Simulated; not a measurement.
# Na3SO4C, PBE: a self-consistent calculation at fixed positions

Program: an electronic-structure code (development build), plane waves with its own PAW datasets. The cell is a known structure type with other elements put in, at an estimated volume. It was generated, and needn't be a real material.

## Input

Lengths are in Å, energies in eV and positions fractional. Keys for the starting density, mixing and convergence are left out.

```yaml
crystal:
  lattice:
    - [4.87666, 0.0, 0.0]
    - [-0.153183, 4.874254, 0.0]
    - [-0.153183, -0.158074, 4.871688]
  atoms:
    - { symbol: Na, position: [0.5, 0.5, 0.0] }
    - { symbol: Na, position: [0.0, 0.5, 0.5] }
    - { symbol: Na, position: [0.5, 0.0, 0.5] }
    - { symbol: S, position: [0.496, 0.496, 0.496] }
    - { symbol: O, position: [0.315, 0.315, 0.315] }
    - { symbol: O, position: [0.671, 0.671, 0.325] }
    - { symbol: O, position: [0.325, 0.671, 0.671] }
    - { symbol: O, position: [0.671, 0.325, 0.671] }
    - { symbol: C, position: [0.0, 0.0, 0.0] }
kpoints:
  mp_grid: { grid: [4, 4, 4], shift: [0.5, 0.5, 0.5] }
magnetization:
  spin_polarized: false
scf:
  occupations: { method: fermi_dirac }
  lower_state_search: "off"
hamiltonian:
  pseudopotentials: { kind: paw }
  xc: pbe
basis:
  ecutwfc: 420
```

## Result

- Free energy: -7871.9461 eV per cell, -874.6607 eV per atom (its zero depends on the PAW datasets)
- Energy extrapolated to zero smearing: -7871.8000 eV per cell
- Valence electrons: 61
- k-points at the start of the run: 10
- Spin: not polarised

Electrons near each atom are the smooth valence density's integral over a sphere (radii in Å: Na 1.40, S 1.32, O 0.95, C 1.06). The spheres may overlap, only waves up to 11 Å⁻¹ are summed, and the values aren't ionic charges.

| Atom | Electrons |
|---|---|
| Na 1 | 9.39 |
| Na 2 | 9.39 |
| Na 3 | 9.39 |
| S 4 | 10.43 |
| O 5 | 6.02 |
| O 6 | 6.03 |
| O 7 | 6.03 |
| O 8 | 6.03 |
| C 9 | 3.06 |

Long-wave Fourier components of the smooth valence density, as its integral over the cell times exp(-iG·r), in electrons:

| h k l | d, Å | Re | Im |
|---|---|---|---|
| 0 0 1 | 4.872 | -18.2 | -0.37 |
| 0 1 0 | 4.872 | -18.2 | -0.37 |
| 1 0 0 | 4.872 | -18.2 | -0.37 |
| 0 1 -1 | 3.502 | 2.71 | 0.00 |
| 1 0 -1 | 3.502 | 2.71 | 0.00 |
| 1 -1 0 | 3.502 | 2.71 | 0.00 |
| 0 1 1 | 3.390 | 2.10 | -0.14 |
| 1 0 1 | 3.390 | 2.10 | -0.14 |
| 1 1 0 | 3.390 | 2.10 | -0.14 |
| 1 1 -1 | 2.844 | 18.2 | -12.3 |
| 1 -1 1 | 2.844 | 18.2 | -12.3 |
| 1 -1 -1 | 2.844 | 18.2 | 12.3 |
| 1 1 1 | 2.726 | 17.0 | 12.3 |
| 0 0 2 | 2.436 | 12.3 | -0.44 |

This state isn't known to be the ground state.
